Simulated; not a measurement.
# CdBr2, r2SCAN: a self-consistent calculation at fixed positions

Program: an electronic-structure code (development build), plane waves with its own PAW datasets. The cell is a known structure type with other elements put in, then strained and with its atoms displaced. It was generated, and needn't be a real material.

## Input

Lengths are in Å, energies in eV and positions fractional. Keys for the starting density, mixing and convergence are left out.

```yaml
crystal:
  lattice:
    - [1.234861, -1.761258, -3.451552]
    - [0.032742, 2.076636, -3.409787]
    - [5.579488, 1.752432, 3.381297]
  atoms:
    - { symbol: Cd, position: [0.013259, 0.991935, 0.005074] }
    - { symbol: Br, position: [0.269572, 0.252345, 0.74766] }
    - { symbol: Br, position: [0.750515, 0.744146, 0.252118] }
kpoints:
  mp_grid: { grid: [5, 5, 3], shift: [0.0, 0.0, 0.0] }
magnetization:
  spin_polarized: false
scf:
  occupations: { method: fermi_dirac }
  lower_state_search: "off"
hamiltonian:
  pseudopotentials: { kind: paw }
  xc: r2scan
basis:
  ecutwfc: 500
```

## Result

- Free energy: -13857.0642 eV per cell, -4619.0214 eV per atom (its zero depends on the PAW datasets)
- Energy extrapolated to zero smearing: -13857.0642 eV per cell
- Valence electrons: 34
- k-points at the start of the run: 38
- Spin: not polarised

Electrons near each atom are the smooth valence density's integral over a sphere (radii in Å: Cd 1.40, Br 1.40). The spheres may overlap, only waves up to 11 Å⁻¹ are summed, and the values aren't ionic charges.

| Atom | Electrons |
|---|---|
| Cd 1 | 18.50 |
| Br 2 | 6.07 |
| Br 3 | 6.09 |

Long-wave Fourier components of the smooth valence density, as its integral over the cell times exp(-iG·r), in electrons:

| h k l | d, Å | Re | Im |
|---|---|---|---|
| 0 0 1 | 6.377 | 17.7 | -0.56 |
| 1 0 0 | 3.465 | 14.1 | -1.19 |
| 1 1 -1 | 3.425 | 15.2 | -0.05 |
| 0 1 0 | 3.402 | 14.2 | 0.73 |
| 1 1 0 | 3.296 | 7.51 | -0.11 |
| 1 0 -1 | 3.292 | 7.49 | -0.30 |
| 0 1 -1 | 3.241 | 7.48 | 1.10 |
| 0 0 2 | 3.188 | 7.58 | -0.90 |
| 1 0 1 | 2.845 | 18.0 | -1.82 |
| 0 1 1 | 2.808 | 17.9 | 0.30 |
| 1 1 -2 | 2.799 | 17.8 | 0.14 |
| 1 1 1 | 2.599 | 11.7 | -0.76 |
| 1 0 -2 | 2.578 | 12.3 | -0.25 |
| 0 1 -2 | 2.555 | 12.0 | 1.37 |

This state isn't known to be the ground state.
